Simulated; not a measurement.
# Sb2H2, PBE: a self-consistent calculation at fixed positions

Program: an electronic-structure code (development build), plane waves with its own PAW datasets. The cell is a known structure type with other elements put in, at an estimated volume. It was generated, and needn't be a real material.

## Input

Lengths are in Å, energies in eV and positions fractional. Keys for the starting density, mixing and convergence are left out.

```yaml
crystal:
  lattice:
    - [3.694873, 0.0, 0.0]
    - [-1.847436, 3.199855, 0.0]
    - [0.0, 0.0, 4.89997]
  atoms:
    - { symbol: Sb, position: [0.3333, 0.6667, 0.25] }
    - { symbol: Sb, position: [0.6666, 0.3333, 0.75] }
    - { symbol: H, position: [0.0, 0.0, 0.0] }
    - { symbol: H, position: [0.0, 0.0, 0.5] }
kpoints:
  mp_grid: { grid: [6, 6, 4], shift: [0.0, 0.0, 0.0] }
magnetization:
  spin_polarized: false
scf:
  occupations: { method: fermi_dirac }
  lower_state_search: "off"
hamiltonian:
  pseudopotentials: { kind: paw }
  xc: pbe
basis:
  ecutwfc: 420
```

## Result

- Free energy: -12997.6833 eV per cell, -3249.4208 eV per atom (its zero depends on the PAW datasets)
- Energy extrapolated to zero smearing: -12997.6448 eV per cell
- Valence electrons: 32
- k-points at the start of the run: 39
- Spin: not polarised

Electrons near each atom are the smooth valence density's integral over a sphere (radii in Å: Sb 1.40, H 0.66). The spheres may overlap, only waves up to 11 Å⁻¹ are summed, and the values aren't ionic charges.

| Atom | Electrons |
|---|---|
| Sb 1 | 12.95 |
| Sb 2 | 12.95 |
| H 3 | 0.56 |
| H 4 | 0.56 |

Long-wave Fourier components of the smooth valence density, as its integral over the cell times exp(-iG·r), in electrons:

| h k l | d, Å | Re | Im |
|---|---|---|---|
| 0 1 0 | 3.200 | -7.88 | 0.00 |
| 1 0 0 | 3.200 | -7.89 | 0.00 |
| 1 -1 0 | 3.200 | -7.89 | 0.00 |
| 0 1 1 | 2.679 | 13.8 | 0.00 |
| 0 1 -1 | 2.679 | -13.8 | 0.00 |
| 1 0 1 | 2.679 | -13.8 | 0.00 |
| 1 0 -1 | 2.679 | 13.8 | 0.00 |
| 1 -1 1 | 2.679 | 13.8 | 0.00 |
| 1 -1 -1 | 2.679 | -13.8 | 0.00 |
| 0 0 2 | 2.450 | -13.5 | 0.00 |
| 0 1 2 | 1.945 | 6.41 | 0.00 |
| 0 1 -2 | 1.945 | 6.41 | 0.00 |
| 1 0 2 | 1.945 | 6.41 | 0.00 |
| 1 0 -2 | 1.945 | 6.41 | 0.00 |

This state isn't known to be the ground state.
